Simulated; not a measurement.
# Ge4S4, a composed functional: a self-consistent calculation at fixed positions

Program: an electronic-structure code (development build), plane waves with its own PAW datasets. The cell is a known structure type with other elements put in, at an estimated volume, with no exact symmetry. It was generated, and needn't be a real material.

## Input

Lengths are in Å, energies in eV and positions fractional. Keys for the starting density, mixing and convergence are left out.

```yaml
crystal:
  lattice:
    - [4.3116288, -0.0009689, 0.00078761]
    - [-0.00084501, 3.75711167, 0.00015108]
    - [0.00194082, 0.00042503, 10.6192121]
  atoms:
    - { symbol: Ge, position: [0.118599, 0.266967, 0.878054] }
    - { symbol: Ge, position: [0.418863, 0.215148, 0.367639] }
    - { symbol: Ge, position: [0.603932, 0.758435, 0.616549] }
    - { symbol: Ge, position: [0.883482, 0.743346, 0.112069] }
    - { symbol: S, position: [0.506082, 0.229362, 0.139767] }
    - { symbol: S, position: [0.99671, 0.211001, 0.648989] }
    - { symbol: S, position: [0.015739, 0.802693, 0.363172] }
    - { symbol: S, position: [0.511493, 0.704318, 0.847169] }
kpoints:
  mp_grid: { grid: [4, 5, 2], shift: [0.0, 0.5, 0.0] }
magnetization:
  spin_polarized: false
scf:
  occupations: { method: methfessel_paxton, width: 0.0327 }
  lower_state_search: "off"
hamiltonian:
  pseudopotentials: { kind: paw }
  xc:
    exchange: { pbe: { weight: 1.0, kappa: 1.252, mu: 0.2752 } }
    correlation: { pbe: { weight: 1.0, beta: 0.0647 } }
basis:
  ecutwfc: 420
```

## Result

- Free energy: -20977.1318 eV per cell, -2622.1415 eV per atom (its zero depends on the PAW datasets)
- Energy extrapolated to zero smearing: -20977.1318 eV per cell
- Valence electrons: 80
- k-points at the start of the run: 22
- Spin: not polarised

Electrons near each atom are the smooth valence density's integral over a sphere (radii in Å: Ge 1.40, S 1.32). The spheres may overlap, only waves up to 11 Å⁻¹ are summed, and the values aren't ionic charges.

| Atom | Electrons |
|---|---|
| Ge 1 | 12.61 |
| Ge 2 | 12.67 |
| Ge 3 | 12.59 |
| Ge 4 | 12.54 |
| S 5 | 5.34 |
| S 6 | 5.31 |
| S 7 | 5.27 |
| S 8 | 5.32 |

Long-wave Fourier components of the smooth valence density, as its integral over the cell times exp(-iG·r), in electrons:

| h k l | d, Å | Re | Im |
|---|---|---|---|
| 0 0 1 | 10.619 | 0.66 | 0.22 |
| 0 0 2 | 5.310 | -1.82 | 0.18 |
| 1 0 0 | 4.312 | -2.08 | 1.34 |
| 1 0 1 | 3.995 | 16.7 | 0.88 |
| 1 0 -1 | 3.994 | 14.7 | -2.24 |
| 0 1 0 | 3.757 | 2.77 | 0.04 |
| 0 1 1 | 3.542 | -5.21 | -3.91 |
| 0 1 -1 | 3.542 | -3.75 | 2.21 |
| 0 0 3 | 3.540 | 1.98 | -0.43 |
| 1 0 2 | 3.348 | 26.5 | 1.26 |
| 1 0 -2 | 3.346 | -23.1 | 2.42 |
| 0 1 2 | 3.067 | 27.7 | 3.23 |
| 0 1 -2 | 3.067 | -28.5 | 2.97 |
| 1 -1 0 | 2.833 | 20.7 | -1.05 |

This state isn't known to be the ground state.
